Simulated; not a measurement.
# Rh2C2Br6, a composed functional: a self-consistent calculation at fixed positions

Program: an electronic-structure code (development build), plane waves with its own PAW datasets. The cell is a known structure type with other elements put in, at an estimated volume. It was generated, and needn't be a real material.

## Input

Lengths are in Å, energies in eV and positions fractional. Keys for the starting density, mixing and convergence are left out.

```yaml
crystal:
  lattice:
    - [6.74907237, 0.0, 0.0]
    - [-3.37453568, 5.84487112, 0.0]
    - [0.0, -3.89657634, 7.26130407]
  atoms:
    - { symbol: Rh, position: [0.0, 0.0, 0.0] }
    - { symbol: Rh, position: [0.5, 0.0, 0.5] }
    - { symbol: C, position: [0.25, 0.5, 0.75] }
    - { symbol: C, position: [0.75, 0.5, 0.25] }
    - { symbol: Br, position: [0.5181, 0.5, 0.75] }
    - { symbol: Br, position: [0.25, 0.7681, 0.75] }
    - { symbol: Br, position: [0.9819, 0.2319, 0.75] }
    - { symbol: Br, position: [0.4819, 0.5, 0.25] }
    - { symbol: Br, position: [0.75, 0.2319, 0.25] }
    - { symbol: Br, position: [0.0181, 0.7681, 0.25] }
kpoints:
  mp_grid: { grid: [3, 4, 3], shift: [0.5, 0.0, 0.0] }
magnetization:
  spin_polarized: false
scf:
  occupations: { method: fermi_dirac }
  lower_state_search: "off"
hamiltonian:
  pseudopotentials: { kind: paw }
  xc: { exchange: rpbe, correlation: pbe }
basis:
  ecutwfc: 420
```

## Result

- Free energy: -30050.2875 eV per cell, -3005.0288 eV per atom (its zero depends on the PAW datasets)
- Energy extrapolated to zero smearing: -30050.1067 eV per cell
- Valence electrons: 84
- k-points at the start of the run: 19
- Spin: not polarised

Electrons near each atom are the smooth valence density's integral over a sphere (radii in Å: Rh 1.40, C 1.06, Br 1.40). The spheres may overlap, only waves up to 11 Å⁻¹ are summed, and the values aren't ionic charges.

| Atom | Electrons |
|---|---|
| Rh 1 | 15.80 |
| Rh 2 | 15.80 |
| C 3 | 4.16 |
| C 4 | 4.16 |
| Br 5 | 6.30 |
| Br 6 | 6.30 |
| Br 7 | 6.30 |
| Br 8 | 6.30 |
| Br 9 | 6.30 |
| Br 10 | 6.30 |

Long-wave Fourier components of the smooth valence density, as its integral over the cell times exp(-iG·r), in electrons:

| h k l | d, Å | Re | Im |
|---|---|---|---|
| 0 1 0 | 5.150 | 14.4 | 0.00 |
| 1 0 -1 | 5.150 | 14.4 | 0.00 |
| 1 -1 1 | 5.150 | 14.4 | 0.00 |
| 0 1 -2 | 3.984 | 38.0 | 0.00 |
| 1 0 1 | 3.984 | 38.0 | 0.00 |
| 1 -1 -1 | 3.984 | 38.0 | 0.00 |
| 0 0 2 | 3.631 | -2.63 | 0.00 |
| 1 1 -1 | 3.374 | 20.5 | 0.00 |
| 1 -2 1 | 3.374 | 20.5 | 0.00 |
| 2 -1 0 | 3.374 | 20.5 | 0.00 |
| 1 1 0 | 3.060 | 12.7 | 0.00 |
| 1 1 -2 | 3.060 | -12.7 | 0.00 |
| 1 -2 0 | 3.060 | -12.7 | 0.00 |
| 1 -2 2 | 3.060 | 12.7 | 0.00 |

This state isn't known to be the ground state.
